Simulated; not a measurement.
# PbSr3O, PBE: a self-consistent calculation at fixed positions

Program: an electronic-structure code (development build), plane waves with its own PAW datasets. The cell is a known structure type with other elements put in, then strained and with its atoms displaced. It was generated, and needn't be a real material.

## Input

Lengths are in Å, energies in eV and positions fractional. Keys for the starting density, mixing and convergence are left out.

```yaml
crystal:
  lattice:
    - [4.87901, 0.001133, 0.003926]
    - [0.001133, 4.877166, -0.002159]
    - [0.003926, -0.002159, 4.878111]
  atoms:
    - { symbol: Pb, position: [0.50768, 0.531036, 0.482322] }
    - { symbol: Sr, position: [0.520542, 0.994526, 0.983731] }
    - { symbol: Sr, position: [0.062225, 0.568015, 0.036923] }
    - { symbol: Sr, position: [0.051021, 0.935691, 0.517532] }
    - { symbol: O, position: [0.018237, 0.066087, 0.998208] }
kpoints:
  mp_grid: { grid: [4, 4, 4], shift: [0.0, 0.0, 0.0] }
magnetization:
  spin_polarized: false
scf:
  occupations: { method: fermi_dirac }
  lower_state_search: "off"
hamiltonian:
  pseudopotentials: { kind: paw }
  xc: pbe
basis:
  ecutwfc: 420
```

## Result

- Free energy: -23109.0016 eV per cell, -4621.8003 eV per atom (its zero depends on the PAW datasets)
- Energy extrapolated to zero smearing: -23108.9994 eV per cell
- Valence electrons: 50
- k-points at the start of the run: 36
- Spin: not polarised

Electrons near each atom are the smooth valence density's integral over a sphere (radii in Å: Pb 1.40, Sr 1.40, O 0.95). The spheres may overlap, only waves up to 11 Å⁻¹ are summed, and the values aren't ionic charges.

| Atom | Electrons |
|---|---|
| Pb 1 | 12.32 |
| Sr 2 | 8.21 |
| Sr 3 | 8.26 |
| Sr 4 | 8.25 |
| O 5 | 5.68 |

Long-wave Fourier components of the smooth valence density, as the integral over the cell of the density times exp(-iG·r), in electrons:

| h k l | d, Å | Re | Im |
|---|---|---|---|
| 1 0 0 | 4.879 | 0.74 | -4.11 |
| 0 0 1 | 4.878 | 1.46 | -1.29 |
| 0 1 0 | 4.877 | 1.38 | 5.86 |
| 1 0 1 | 3.452 | 7.61 | -0.69 |
| 0 1 -1 | 3.450 | 8.13 | -6.62 |
| 1 1 0 | 3.450 | 8.99 | 0.28 |
| 1 -1 0 | 3.449 | 6.54 | -0.11 |
| 0 1 1 | 3.447 | 9.08 | -0.21 |
| 1 0 -1 | 3.447 | 8.25 | -0.49 |
| 1 -1 1 | 2.818 | -13.9 | 3.79 |
| 1 1 1 | 2.817 | -13.7 | 2.53 |
| 1 1 -1 | 2.816 | -14.7 | 2.55 |
| 1 -1 -1 | 2.814 | -14.4 | 3.39 |
| 2 0 0 | 2.439 | 18.1 | -6.81 |

This state isn't known to be the ground state.
